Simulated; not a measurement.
# Ni4Ru3Ga2, PBE: a self-consistent calculation at fixed positions

Program: an electronic-structure code (development build), plane waves with its own PAW datasets. The cell is a known structure type with other elements put in, at an estimated volume. It was generated, and needn't be a real material.

## Input

Lengths are in Å, energies in eV and positions fractional. Keys for the starting density, mixing and convergence are left out.

```yaml
crystal:
  lattice:
    - [-9.009062, 0.0, 0.0]
    - [0.0, 0.0, 3.705177]
    - [-0.593442, 3.616025, 1.852589]
  atoms:
    - { symbol: Ni, position: [0.9144, 0.3599, 0.2802] }
    - { symbol: Ni, position: [0.0856, 0.6401, 0.7198] }
    - { symbol: Ru, position: [0.6239, 0.379, 0.242] }
    - { symbol: Ru, position: [0.3761, 0.621, 0.758] }
    - { symbol: Ga, position: [0.3213, 0.214, 0.572] }
    - { symbol: Ga, position: [0.6787, 0.786, 0.428] }
    - { symbol: Ru, position: [0.0, 0.0, 0.0] }
    - { symbol: Ni, position: [0.7395, 0.0843, 0.8314] }
    - { symbol: Ni, position: [0.2605, 0.9157, 0.1686] }
kpoints:
  mp_grid: { grid: [2, 6, 5], shift: [0.5, 0.5, 0.0] }
magnetization:
  spin_polarized: false
scf:
  occupations: { method: fermi_dirac, width: 0.0531 }
  lower_state_search: "off"
hamiltonian:
  pseudopotentials: { kind: paw }
  xc: pbe
basis:
  ecutwfc: 420
```

## Result

- Free energy: -48550.8864 eV per cell, -5394.5429 eV per atom (its zero depends on the PAW datasets)
- Energy extrapolated to zero smearing: -48550.8257 eV per cell
- Valence electrons: 146
- k-points at the start of the run: 30
- Spin: not polarised

Electrons near each atom are the smooth valence density's integral over a sphere (radii in Å: Ni 1.38, Ru 1.40, Ga 1.40). The spheres may overlap, only waves up to 11 Å⁻¹ are summed, and the values aren't ionic charges.

| Atom | Electrons |
|---|---|
| Ni 1 | 18.18 |
| Ni 2 | 18.18 |
| Ru 3 | 15.75 |
| Ru 4 | 15.75 |
| Ga 5 | 13.63 |
| Ga 6 | 13.63 |
| Ru 7 | 15.66 |
| Ni 8 | 18.11 |
| Ni 9 | 18.11 |

Long-wave Fourier components of the smooth valence density, as its integral over the cell times exp(-iG·r), in electrons:

| h k l | d, Å | Re | Im |
|---|---|---|---|
| 1 0 0 | 8.890 | 10.4 | 0.00 |
| 2 0 0 | 4.445 | -16.8 | 0.00 |
| 0 0 1 | 3.616 | 3.20 | 0.00 |
| 1 0 1 | 3.557 | 25.0 | 0.00 |
| 0 1 0 | 3.298 | 6.02 | 0.00 |
| 0 1 1 | 3.298 | 6.02 | 0.00 |
| 1 0 -1 | 3.175 | -0.12 | 0.00 |
| 1 1 1 | 3.169 | -16.7 | 0.00 |
| 1 -1 0 | 3.169 | -16.7 | 0.00 |
| 2 0 1 | 3.058 | 5.10 | 0.00 |
| 1 1 0 | 3.020 | 19.4 | 0.00 |
| 1 -1 -1 | 3.020 | 19.4 | 0.00 |
| 3 0 0 | 2.963 | 44.7 | 0.00 |
| 2 1 1 | 2.747 | -40.5 | 0.00 |

This state isn't known to be the ground state.
